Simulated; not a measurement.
# Cu2Cd2F8, revPBE: a self-consistent calculation at fixed positions

Program: an electronic-structure code (development build), plane waves with its own PAW datasets. The cell is a crystal's, with a point defect. It was generated, and needn't be a real material.

## Input

Lengths are in Å, energies in eV and positions fractional. Keys for the starting density, mixing and convergence are left out.

```yaml
crystal:
  lattice:
    - [-0.043537, 5.349274, 0.071818]
    - [5.413188, -0.043537, -0.0364]
    - [2.720078, 2.583314, -5.241329]
  atoms:
    - { symbol: Cu, position: [0.265125, 0.267786, 0.494495] }
    - { symbol: Cd, position: [0.735297, 0.740259, 0.516865] }
    - { symbol: Cd, position: [0.520535, 0.045884, 0.983018] }
    - { symbol: Cu, position: [0.000441, 0.488076, 0.98702] }
    - { symbol: F, position: [0.791515, 0.307475, 0.736158] }
    - { symbol: F, position: [0.274395, 0.433614, 0.74756] }
    - { symbol: F, position: [0.44461, 0.929322, 0.774976] }
    - { symbol: F, position: [0.971492, 0.804437, 0.739048] }
    - { symbol: F, position: [0.700605, 0.569535, 0.241156] }
    - { symbol: F, position: [0.187613, 0.708216, 0.258595] }
    - { symbol: F, position: [0.050175, 0.18206, 0.256401] }
    - { symbol: F, position: [0.54509, 0.048201, 0.299248] }
kpoints:
  mp_grid: { grid: [4, 4, 4], shift: [0.0, 0.5, 0.0] }
magnetization:
  spin_polarized: false
scf:
  occupations: { method: fermi_dirac, width: 0.0179 }
  lower_state_search: "off"
hamiltonian:
  pseudopotentials: { kind: paw }
  xc: revpbe
basis:
  ecutwfc: 420
```

## Result

- Free energy: -36252.0900 eV per cell, -3021.0075 eV per atom (its zero depends on the PAW datasets)
- Energy extrapolated to zero smearing: -36252.0849 eV per cell
- Valence electrons: 134
- k-points at the start of the run: 32
- Spin: not polarised

Electrons near each atom are the smooth valence density's integral over a sphere (radii in Å: Cu 1.40, Cd 1.40, F 0.96). The spheres may overlap, only waves up to 11 Å⁻¹ are summed, and the values aren't ionic charges.

| Atom | Electrons |
|---|---|
| Cu 1 | 17.84 |
| Cd 2 | 18.50 |
| Cd 3 | 19.90 |
| Cu 4 | 19.08 |
| F 5 | 6.93 |
| F 6 | 6.72 |
| F 7 | 6.78 |
| F 8 | 6.69 |
| F 9 | 6.66 |
| F 10 | 6.68 |
| F 11 | 6.68 |
| F 12 | 6.71 |

Long-wave Fourier components of the smooth valence density, as its integral over the cell times exp(-iG·r), in electrons:

| h k l | d, Å | Re | Im |
|---|---|---|---|
| 0 0 1 | 5.257 | -2.47 | 4.52 |
| 0 1 1 | 4.838 | 0.38 | -5.59 |
| 1 0 0 | 4.818 | -1.60 | 0.79 |
| 0 1 0 | 4.787 | -2.36 | -4.53 |
| 1 0 1 | 4.716 | 1.72 | 1.34 |
| 1 -1 0 | 3.834 | -9.55 | -1.56 |
| 1 1 1 | 3.774 | -8.31 | -1.75 |
| 1 -1 -1 | 3.141 | -54.6 | 2.01 |
| 1 1 0 | 3.080 | -55.0 | 4.47 |
| 1 -1 1 | 3.057 | -54.9 | -5.21 |
| 1 1 2 | 3.052 | -56.8 | -0.67 |
| 1 0 -1 | 2.968 | 4.81 | 2.27 |
| 0 1 2 | 2.960 | 1.02 | -1.57 |
| 0 1 -1 | 2.925 | 0.40 | -1.81 |

This state isn't known to be the ground state.
